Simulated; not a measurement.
# Si4Ir4Ho4, a composed functional: a self-consistent calculation at fixed positions

Program: an electronic-structure code (development build), plane waves with its own PAW datasets. The cell matches entry 1526725 of the Crystallography Open Database, at 0.960 times its volume per atom.

## Input

Lengths are in Å, energies in eV and positions fractional. Keys for the starting density, mixing and convergence are left out.

```yaml
crystal:
  lattice:
    - [6.6795123, 0.0, 0.0]
    - [0.0, 4.11881718, 0.0]
    - [0.0, 0.0, 7.34338891]
  atoms:
    - { symbol: Si, position: [0.2804, 0.25, 0.3985] }
    - { symbol: Si, position: [0.2196, 0.75, 0.8985] }
    - { symbol: Si, position: [0.7804, 0.25, 0.1015] }
    - { symbol: Si, position: [0.7196, 0.75, 0.6015] }
    - { symbol: Ir, position: [0.1567, 0.25, 0.0656] }
    - { symbol: Ir, position: [0.3433, 0.75, 0.5656] }
    - { symbol: Ir, position: [0.6567, 0.25, 0.4344] }
    - { symbol: Ir, position: [0.8433, 0.75, 0.9344] }
    - { symbol: Ho, position: [0.0046, 0.25, 0.685] }
    - { symbol: Ho, position: [0.4954, 0.75, 0.185] }
    - { symbol: Ho, position: [0.5046, 0.25, 0.815] }
    - { symbol: Ho, position: [0.9954, 0.75, 0.315] }
kpoints:
  mp_grid: { grid: [3, 5, 3], shift: [0.5, 0.5, 0.5] }
magnetization:
  spin_polarized: false
scf:
  occupations: { method: fermi_dirac, width: 0.1488 }
  lower_state_search: "off"
hamiltonian:
  pseudopotentials: { kind: paw }
  xc: { exchange: { pbe: 0.33, rpbe: 0.67 }, correlation: pbe }
basis:
  ecutwfc: 420
```

## Result

- Free energy: -95639.0342 eV per cell, -7969.9195 eV per atom (its zero depends on the PAW datasets)
- Energy extrapolated to zero smearing: -95636.8744 eV per cell
- Valence electrons: 168
- k-points at the start of the run: 12
- Spin: not polarised

Electrons near each atom are the smooth valence density's integral over a sphere (radii in Å: Si 1.40, Ir 1.40, Ho 1.40). The spheres may overlap, only waves up to 11 Å⁻¹ are summed, and the values aren't ionic charges.

| Atom | Electrons |
|---|---|
| Si 1 | 3.84 |
| Si 2 | 3.84 |
| Si 3 | 3.84 |
| Si 4 | 3.84 |
| Ir 5 | 16.19 |
| Ir 6 | 16.19 |
| Ir 7 | 16.19 |
| Ir 8 | 16.19 |
| Ho 9 | 19.17 |
| Ho 10 | 19.17 |
| Ho 11 | 19.17 |
| Ho 12 | 19.17 |

Long-wave Fourier components of the smooth valence density, as its integral over the cell times exp(-iG·r), in electrons:

| h k l | d, Å | Re | Im |
|---|---|---|---|
| 1 0 1 | 4.941 | 1.85 | 0.00 |
| 1 0 -1 | 4.941 | 1.85 | 0.00 |
| 0 0 2 | 3.672 | -8.01 | 0.00 |
| 0 1 1 | 3.592 | 33.1 | 0.00 |
| 0 1 -1 | 3.592 | -33.1 | 0.00 |
| 2 0 0 | 3.340 | 35.6 | 0.00 |
| 1 0 2 | 3.218 | -22.3 | 0.00 |
| 1 0 -2 | 3.218 | 22.3 | 0.00 |
| 1 1 1 | 3.164 | -27.5 | 0.00 |
| 1 1 -1 | 3.164 | -27.5 | 0.00 |
| 1 -1 1 | 3.164 | 27.5 | 0.00 |
| 1 -1 -1 | 3.164 | 27.5 | 0.00 |
| 2 0 1 | 3.040 | -11.0 | 0.00 |
| 2 0 -1 | 3.040 | 11.0 | 0.00 |

This state isn't known to be the ground state.
